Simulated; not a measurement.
# InAg2Tm, r2SCAN: a self-consistent calculation at fixed positions

Program: an electronic-structure code (development build), plane waves with its own PAW datasets. The cell matches entry 1509654 of the Crystallography Open Database, at 0.998 times its volume per atom.

## Input

Lengths are in Å, energies in eV and positions fractional. Keys for the starting density, mixing and convergence are left out.

```yaml
crystal:
  lattice:
    - [0.0, 3.43079004, 3.43079004]
    - [3.43079004, 0.0, 3.43079004]
    - [3.43079004, 3.43079004, 0.0]
  atoms:
    - { symbol: In, position: [0.0, 0.0, 0.0] }
    - { symbol: Ag, position: [0.25, 0.25, 0.25] }
    - { symbol: Ag, position: [0.75, 0.75, 0.75] }
    - { symbol: Tm, position: [0.5, 0.5, 0.5] }
kpoints:
  mp_grid: { grid: [5, 5, 5], shift: [0.0, 0.0, 0.0] }
magnetization:
  spin_polarized: false
scf:
  occupations: { method: fermi_dirac }
  lower_state_search: standard
hamiltonian:
  pseudopotentials: { kind: paw }
  xc: r2scan
basis:
  ecutwfc: 500
```

## Result

- Free energy: -33743.0644 eV per cell, -8435.7661 eV per atom (its zero depends on the PAW datasets)
- Energy extrapolated to zero smearing: -33742.8825 eV per cell
- Valence electrons: 74
- k-points at the start of the run: 63 (the crystal's symmetry wasn't imposed)
- Spin: not polarised

Electrons near each atom are the smooth valence density's integral over a sphere (radii in Å: In 1.40, Ag 1.40, Tm 1.40). The spheres may overlap, only waves up to 11 Å⁻¹ are summed, and the values aren't ionic charges.

| Atom | Electrons |
|---|---|
| In 1 | 11.52 |
| Ag 2 | 18.16 |
| Ag 3 | 18.16 |
| Tm 4 | 20.94 |

Long-wave Fourier components of the smooth valence density, as the integral over the cell of the density times exp(-iG·r), in electrons:

| h k l | d, Å | Re | Im |
|---|---|---|---|
| 0 0 1 | 3.962 | -8.74 | 0.00 |
| 0 1 0 | 3.962 | -8.74 | 0.00 |
| 1 0 0 | 3.962 | -8.74 | 0.00 |
| 1 1 1 | 3.962 | -8.74 | 0.00 |
| 0 1 1 | 3.431 | -2.26 | 0.00 |
| 1 0 1 | 3.431 | -2.26 | 0.00 |
| 1 1 0 | 3.431 | -2.26 | 0.00 |
| 0 1 -1 | 2.426 | 40.8 | 0.00 |
| 1 0 -1 | 2.426 | 40.8 | 0.00 |
| 1 1 2 | 2.426 | 40.8 | 0.00 |
| 1 2 1 | 2.426 | 40.8 | 0.00 |
| 1 -1 0 | 2.426 | 40.8 | 0.00 |
| 2 1 1 | 2.426 | 40.8 | 0.00 |
| 0 1 2 | 2.069 | -7.11 | 0.00 |

This state isn't known to be the ground state. Spin polarisation was switched off, and a magnetic state may lie much lower.
